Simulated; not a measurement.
# Pb2Si2Se4F6LaHg, a composed functional: a self-consistent calculation at fixed positions

Program: an electronic-structure code (development build), plane waves with its own PAW datasets. The cell is a stack of two films. It was generated, and needn't be a real material.

## Input

Lengths are in Å, energies in eV and positions fractional. Keys for the starting density, mixing and convergence are left out.

```yaml
crystal:
  lattice:
    - [5.681343, -0.078501, 0.062785]
    - [-1.98115, 5.267352, -0.164989]
    - [0.123016, -0.302251, 11.212534]
  atoms:
    - { symbol: Pb, position: [0.153456, 0.728585, 0.211033] }
    - { symbol: Pb, position: [0.665847, 0.740024, 0.214894] }
    - { symbol: Si, position: [0.905838, 0.23535, 0.535659] }
    - { symbol: Si, position: [0.385135, 0.23919, 0.528712] }
    - { symbol: Se, position: [0.188389, 0.258168, 0.106588] }
    - { symbol: Se, position: [0.005365, 0.936169, 0.530195] }
    - { symbol: Se, position: [0.651262, 0.237738, 0.337571] }
    - { symbol: Se, position: [0.30882, 0.541295, 0.534538] }
    - { symbol: F, position: [0.253566, 0.418784, 0.863384] }
    - { symbol: F, position: [0.920505, 0.510654, 0.661576] }
    - { symbol: F, position: [0.326884, 0.084059, 0.661239] }
    - { symbol: F, position: [0.663303, 0.83332, 0.961123] }
    - { symbol: F, position: [0.729021, 0.296075, 0.814403] }
    - { symbol: F, position: [0.133139, 0.892508, 0.819368] }
    - { symbol: La, position: [0.525132, 0.693461, 0.74952] }
    - { symbol: Hg, position: [0.95199, 0.121934, 0.908694] }
kpoints:
  mp_grid: { grid: [4, 4, 2], shift: [0.5, 0.5, 0.5] }
magnetization:
  spin_polarized: false
scf:
  occupations: { method: fermi_dirac }
  lower_state_search: "off"
hamiltonian:
  pseudopotentials: { kind: paw }
  xc: { exchange: r2scan, correlation: pbesol }
basis:
  ecutwfc: 500
```

## Result

- Free energy: -72071.8826 eV per cell, -4504.4927 eV per atom (its zero depends on the PAW datasets)
- Energy extrapolated to zero smearing: -72071.8323 eV per cell
- Valence electrons: 173
- k-points at the start of the run: 16
- Spin: not polarised

Electrons near each atom are the smooth valence density's integral over a sphere (radii in Å: Pb 1.40, Si 1.40, Se 1.40, F 0.96, La 1.40, Hg 1.40). The spheres may overlap, only waves up to 11 Å⁻¹ are summed, and the values aren't ionic charges.

| Atom | Electrons |
|---|---|
| Pb 1 | 11.96 |
| Pb 2 | 11.93 |
| Si 3 | 3.93 |
| Si 4 | 4.84 |
| Se 5 | 15.00 |
| Se 6 | 15.61 |
| Se 7 | 14.97 |
| Se 8 | 15.75 |
| F 9 | 6.81 |
| F 10 | 6.72 |
| F 11 | 6.82 |
| F 12 | 6.78 |
| F 13 | 6.71 |
| F 14 | 6.73 |
| La 15 | 8.08 |
| Hg 16 | 18.95 |

Long-wave Fourier components of the smooth valence density, as its integral over the cell times exp(-iG·r), in electrons:

| h k l | d, Å | Re | Im |
|---|---|---|---|
| 0 0 1 | 11.198 | -1.39 | 10.9 |
| 0 0 2 | 5.599 | -2.96 | -1.04 |
| 1 0 0 | 5.290 | 18.5 | -10.6 |
| 0 1 0 | 5.234 | 7.43 | -9.63 |
| 0 1 -1 | 4.843 | 5.05 | -12.0 |
| 1 0 1 | 4.785 | 14.9 | 14.9 |
| 1 0 -1 | 4.781 | 4.27 | -6.51 |
| 1 -1 0 | 4.667 | 21.3 | 18.6 |
| 0 1 1 | 4.646 | 14.2 | -4.59 |
| 1 -1 1 | 4.385 | 7.39 | 27.7 |
| 1 -1 -1 | 4.235 | 19.2 | 16.4 |
| 0 1 -2 | 3.931 | -8.34 | -23.5 |
| 1 0 2 | 3.847 | -12.4 | -15.4 |
| 1 0 -2 | 3.843 | 45.6 | -9.66 |

This state isn't known to be the ground state.
